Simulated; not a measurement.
# Bi2Er2, r2SCAN: a self-consistent calculation at fixed positions

Program: an electronic-structure code (development build), plane waves with its own PAW datasets. The cell is a known structure type with other elements put in, at an estimated volume. It was generated, and needn't be a real material.

## Input

Lengths are in Å, energies in eV and positions fractional. Keys for the starting density, mixing and convergence are left out.

```yaml
crystal:
  lattice:
    - [2.461834, 4.264019, 0.0]
    - [-2.461834, 4.264019, 0.0]
    - [0.0, 0.0, 7.937478]
  atoms:
    - { symbol: Bi, position: [0.3333, 0.3334, 0.382] }
    - { symbol: Bi, position: [0.6666, 0.6667, 0.882] }
    - { symbol: Er, position: [0.3333, 0.3334, 0.0] }
    - { symbol: Er, position: [0.6666, 0.6667, 0.5] }
kpoints:
  mp_grid: { grid: [4, 4, 3], shift: [0.0, 0.0, 0.0] }
magnetization:
  spin_polarized: false
scf:
  occupations: { method: fermi_dirac, width: 0.0355 }
  lower_state_search: standard
hamiltonian:
  pseudopotentials: { kind: paw }
  xc: r2scan
basis:
  ecutwfc: 500
```

## Result

- Free energy: -49016.5529 eV per cell, -12254.1382 eV per atom (its zero depends on the PAW datasets)
- Energy extrapolated to zero smearing: -49016.4577 eV per cell
- Valence electrons: 74
- k-points at the start of the run: 26 (the crystal's symmetry wasn't imposed)
- Spin: not polarised

Electrons near each atom are the smooth valence density's integral over a sphere (radii in Å: Bi 1.40, Er 1.40). The spheres may overlap, only waves up to 11 Å⁻¹ are summed, and the values aren't ionic charges.

| Atom | Electrons |
|---|---|
| Bi 1 | 13.09 |
| Bi 2 | 13.09 |
| Er 3 | 19.91 |
| Er 4 | 19.91 |

Long-wave Fourier components of the smooth valence density, as its integral over the cell times exp(-iG·r), in electrons:

| h k l | d, Å | Re | Im |
|---|---|---|---|
| 0 1 0 | 4.264 | -28.0 | 0.01 |
| 1 0 0 | 4.264 | -28.0 | -0.01 |
| 1 1 0 | 4.264 | -28.0 | 0.00 |
| 0 0 2 | 3.969 | 35.3 | 20.5 |
| 0 1 1 | 3.756 | -11.5 | -15.8 |
| 0 1 -1 | 3.756 | 11.5 | -15.8 |
| 1 0 1 | 3.756 | -11.5 | -15.8 |
| 1 0 -1 | 3.756 | 11.5 | -15.8 |
| 1 1 1 | 3.756 | 11.5 | 15.8 |
| 1 1 -1 | 3.756 | -11.5 | 15.8 |
| 0 1 2 | 2.905 | -15.0 | -7.54 |
| 0 1 -2 | 2.905 | -15.0 | 7.54 |
| 1 0 2 | 2.905 | -15.0 | -7.54 |
| 1 0 -2 | 2.905 | -15.0 | 7.54 |

This state isn't known to be the ground state.
